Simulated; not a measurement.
# Cu2La3Zn2P4, r2SCAN: a self-consistent calculation at fixed positions

Program: an electronic-structure code (development build), plane waves with its own PAW datasets. The cell is a known structure type with other elements put in, then strained and with its atoms displaced. It was generated, and needn't be a real material.

## Input

Lengths are in Å, energies in eV and positions fractional. Keys for the starting density, mixing and convergence are left out.

```yaml
crystal:
  lattice:
    - [4.120963, -0.003002, -0.003805]
    - [-2.063081, 3.51215, 0.029787]
    - [-0.013945, 0.118008, 14.900703]
  atoms:
    - { symbol: Cu, position: [0.377429, 0.68808, 0.135533] }
    - { symbol: Cu, position: [0.728188, 0.390399, 0.867685] }
    - { symbol: La, position: [0.997889, 0.983669, 0.999865] }
    - { symbol: Zn, position: [0.31598, 0.682994, 0.556073] }
    - { symbol: Zn, position: [0.621558, 0.310678, 0.449533] }
    - { symbol: La, position: [0.01329, 0.041493, 0.268345] }
    - { symbol: La, position: [0.95429, 0.924804, 0.723741] }
    - { symbol: P, position: [0.316345, 0.670304, 0.875849] }
    - { symbol: P, position: [0.671357, 0.363902, 0.143665] }
    - { symbol: P, position: [0.334675, 0.618122, 0.383559] }
    - { symbol: P, position: [0.725695, 0.331983, 0.600868] }
kpoints:
  mp_grid: { grid: [5, 5, 2], shift: [0.0, 0.5, 0.5] }
magnetization:
  spin_polarized: false
scf:
  occupations: { method: fermi_dirac }
  lower_state_search: "off"
hamiltonian:
  pseudopotentials: { kind: paw }
  xc: r2scan
basis:
  ecutwfc: 500
```

## Result

- Free energy: -41753.7906 eV per cell, -3795.7991 eV per atom (its zero depends on the PAW datasets)
- Energy extrapolated to zero smearing: -41753.6858 eV per cell
- Valence electrons: 115
- k-points at the start of the run: 25
- Spin: not polarised

Electrons near each atom are the smooth valence density's integral over a sphere (radii in Å: Cu 1.40, La 1.40, Zn 1.40, P 1.39). The spheres may overlap, only waves up to 11 Å⁻¹ are summed, and the values aren't ionic charges.

| Atom | Electrons |
|---|---|
| Cu 1 | 18.86 |
| Cu 2 | 18.92 |
| La 3 | 8.29 |
| Zn 4 | 11.46 |
| Zn 5 | 11.42 |
| La 6 | 8.31 |
| La 7 | 8.25 |
| P 8 | 4.87 |
| P 9 | 4.82 |
| P 10 | 4.72 |
| P 11 | 4.87 |

Long-wave Fourier components of the smooth valence density, as its integral over the cell times exp(-iG·r), in electrons:

| h k l | d, Å | Re | Im |
|---|---|---|---|
| 0 0 1 | 14.899 | 9.28 | -0.68 |
| 0 0 2 | 7.450 | 5.90 | -1.07 |
| 0 0 3 | 4.966 | -28.1 | 3.45 |
| 0 0 4 | 3.725 | -21.6 | 2.20 |
| 1 -1 0 | 3.556 | -13.1 | -0.43 |
| 1 0 0 | 3.552 | -12.2 | 3.94 |
| 0 1 0 | 3.510 | -16.4 | 5.72 |
| 1 -1 -1 | 3.467 | -13.2 | 5.19 |
| 1 0 1 | 3.460 | -11.8 | 12.5 |
| 1 -1 1 | 3.451 | 20.3 | -2.67 |
| 1 0 -1 | 3.450 | 20.3 | -3.88 |
| 0 1 1 | 3.429 | 7.31 | 0.06 |
| 0 1 -1 | 3.405 | -9.64 | 8.30 |
| 1 -1 -2 | 3.221 | -38.2 | -2.07 |

This state isn't known to be the ground state.
